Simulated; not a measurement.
# Zr2O2I2, a composed functional: a self-consistent calculation at fixed positions

Program: an electronic-structure code (development build), plane waves with its own PAW datasets. The cell is a known structure type with other elements put in, then strained and with its atoms displaced. It was generated, and needn't be a real material.

## Input

Lengths are in Å, energies in eV and positions fractional. Keys for the starting density, mixing and convergence are left out.

```yaml
crystal:
  lattice:
    - [3.843764, -0.02002, 0.006186]
    - [-0.02002, 3.820238, -0.006233]
    - [0.013871, -0.013975, 8.617571]
  atoms:
    - { symbol: Zr, position: [0.001285, 0.507362, 0.127727] }
    - { symbol: Zr, position: [0.551549, 0.971906, 0.875911] }
    - { symbol: O, position: [0.020409, 0.97872, 0.01703] }
    - { symbol: O, position: [0.522685, 0.501723, 0.99891] }
    - { symbol: I, position: [0.035326, 0.537961, 0.657344] }
    - { symbol: I, position: [0.474046, 0.996505, 0.328782] }
kpoints:
  mp_grid: { grid: [5, 5, 2], shift: [0.0, 0.0, 0.0] }
magnetization:
  spin_polarized: false
scf:
  occupations: { method: fermi_dirac, width: 0.0136 }
  lower_state_search: "off"
hamiltonian:
  pseudopotentials: { kind: paw }
  xc: { exchange: r2scan, correlation: pbe }
basis:
  ecutwfc: 500
```

## Result

- Free energy: -24588.9988 eV per cell, -4098.1665 eV per atom (its zero depends on the PAW datasets)
- Energy extrapolated to zero smearing: -24588.9976 eV per cell
- Valence electrons: 70
- k-points at the start of the run: 26
- Spin: not polarised

Electrons near each atom are the smooth valence density's integral over a sphere (radii in Å: Zr 1.40, O 0.95, I 1.40). The spheres may overlap, only waves up to 11 Å⁻¹ are summed, and the values aren't ionic charges.

| Atom | Electrons |
|---|---|
| Zr 1 | 10.09 |
| Zr 2 | 9.99 |
| O 3 | 5.82 |
| O 4 | 5.82 |
| I 5 | 15.13 |
| I 6 | 15.16 |

Long-wave Fourier components of the smooth valence density, as its integral over the cell times exp(-iG·r), in electrons:

| h k l | d, Å | Re | Im |
|---|---|---|---|
| 0 0 1 | 8.617 | 10.5 | -1.46 |
| 0 0 2 | 4.309 | -1.93 | -2.13 |
| 1 0 0 | 3.844 | 0.27 | -2.25 |
| 0 1 0 | 3.820 | 0.19 | 5.54 |
| 1 0 1 | 3.514 | -1.83 | 13.1 |
| 1 0 -1 | 3.506 | 0.56 | -5.34 |
| 0 1 -1 | 3.497 | 3.23 | 10.4 |
| 0 1 1 | 3.488 | -1.97 | -9.99 |
| 1 0 2 | 2.873 | -1.42 | -26.6 |
| 0 0 3 | 2.873 | 20.0 | 1.51 |
| 1 0 -2 | 2.864 | 3.74 | 30.3 |
| 0 1 -2 | 2.863 | -2.79 | -27.1 |
| 0 1 2 | 2.854 | -0.15 | 26.2 |
| 1 -1 0 | 2.724 | -20.0 | -0.77 |

This state isn't known to be the ground state.
